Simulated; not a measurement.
# O4F4Sb4, r2SCAN: a self-consistent calculation at fixed positions

Program: an electronic-structure code (development build), plane waves with its own PAW datasets. The cell is a known structure type with other elements put in, at an estimated volume, with no exact symmetry. It was generated, and needn't be a real material.

## Input

Lengths are in Å, energies in eV and positions fractional. Keys for the starting density, mixing and convergence are left out.

```yaml
crystal:
  lattice:
    - [9.00461438, -0.03475434, -0.04719102]
    - [-0.01605538, 4.0821259, 0.01677572]
    - [-0.02916144, 0.02243956, 5.44044072]
  atoms:
    - { symbol: O, position: [0.055128, 0.751235, 0.089314] }
    - { symbol: O, position: [0.437507, 0.264982, 0.593783] }
    - { symbol: O, position: [0.559837, 0.743513, 0.402743] }
    - { symbol: O, position: [0.939664, 0.218386, 0.930117] }
    - { symbol: F, position: [0.255789, 0.224185, 0.037884] }
    - { symbol: F, position: [0.253863, 0.764233, 0.563729] }
    - { symbol: F, position: [0.753395, 0.253428, 0.457098] }
    - { symbol: F, position: [0.715351, 0.759857, 0.944498] }
    - { symbol: Sb, position: [0.056838, 0.247729, 0.2004] }
    - { symbol: Sb, position: [0.433783, 0.74991, 0.710231] }
    - { symbol: Sb, position: [0.57537, 0.229796, 0.290069] }
    - { symbol: Sb, position: [0.933634, 0.716049, 0.796014] }
kpoints:
  mp_grid: { grid: [2, 5, 4], shift: [0.5, 0.5, 0.0] }
magnetization:
  spin_polarized: false
scf:
  occupations: { method: fermi_dirac, width: 0.0769 }
  lower_state_search: "off"
hamiltonian:
  pseudopotentials: { kind: paw }
  xc: r2scan
basis:
  ecutwfc: 500
```

## Result

- Free energy: -31509.0556 eV per cell, -2625.7546 eV per atom (its zero depends on the PAW datasets)
- Energy extrapolated to zero smearing: -31509.0556 eV per cell
- Valence electrons: 112
- k-points at the start of the run: 20
- Spin: not polarised

Electrons near each atom are the smooth valence density's integral over a sphere (radii in Å: O 0.95, F 0.96, Sb 1.40). The spheres may overlap, only waves up to 11 Å⁻¹ are summed, and the values aren't ionic charges.

| Atom | Electrons |
|---|---|
| O 1 | 5.84 |
| O 2 | 5.77 |
| O 3 | 5.79 |
| O 4 | 5.91 |
| F 5 | 6.72 |
| F 6 | 6.84 |
| F 7 | 6.81 |
| F 8 | 6.68 |
| Sb 9 | 13.60 |
| Sb 10 | 13.58 |
| Sb 11 | 13.43 |
| Sb 12 | 13.16 |

Long-wave Fourier components of the smooth valence density, as the integral over the cell of the density times exp(-iG·r), in electrons:

| h k l | d, Å | Re | Im |
|---|---|---|---|
| 1 0 0 | 9.004 | -1.20 | 1.37 |
| 0 0 1 | 5.440 | 1.91 | 0.88 |
| 1 0 -1 | 4.678 | 24.3 | 1.17 |
| 1 0 1 | 4.635 | 28.8 | -1.79 |
| 2 0 0 | 4.502 | 21.2 | -1.14 |
| 0 1 0 | 4.082 | 1.41 | -0.02 |
| 1 -1 0 | 3.729 | -2.56 | 0.91 |
| 1 1 0 | 3.707 | -0.46 | -3.21 |
| 2 0 -1 | 3.486 | 35.7 | -0.18 |
| 2 0 1 | 3.450 | -31.4 | -3.57 |
| 0 1 1 | 3.278 | -31.4 | -3.00 |
| 0 1 -1 | 3.252 | 34.3 | 2.51 |
| 1 -1 -1 | 3.093 | 17.8 | 0.47 |
| 1 1 1 | 3.068 | -18.3 | -2.38 |

This state isn't known to be the ground state.
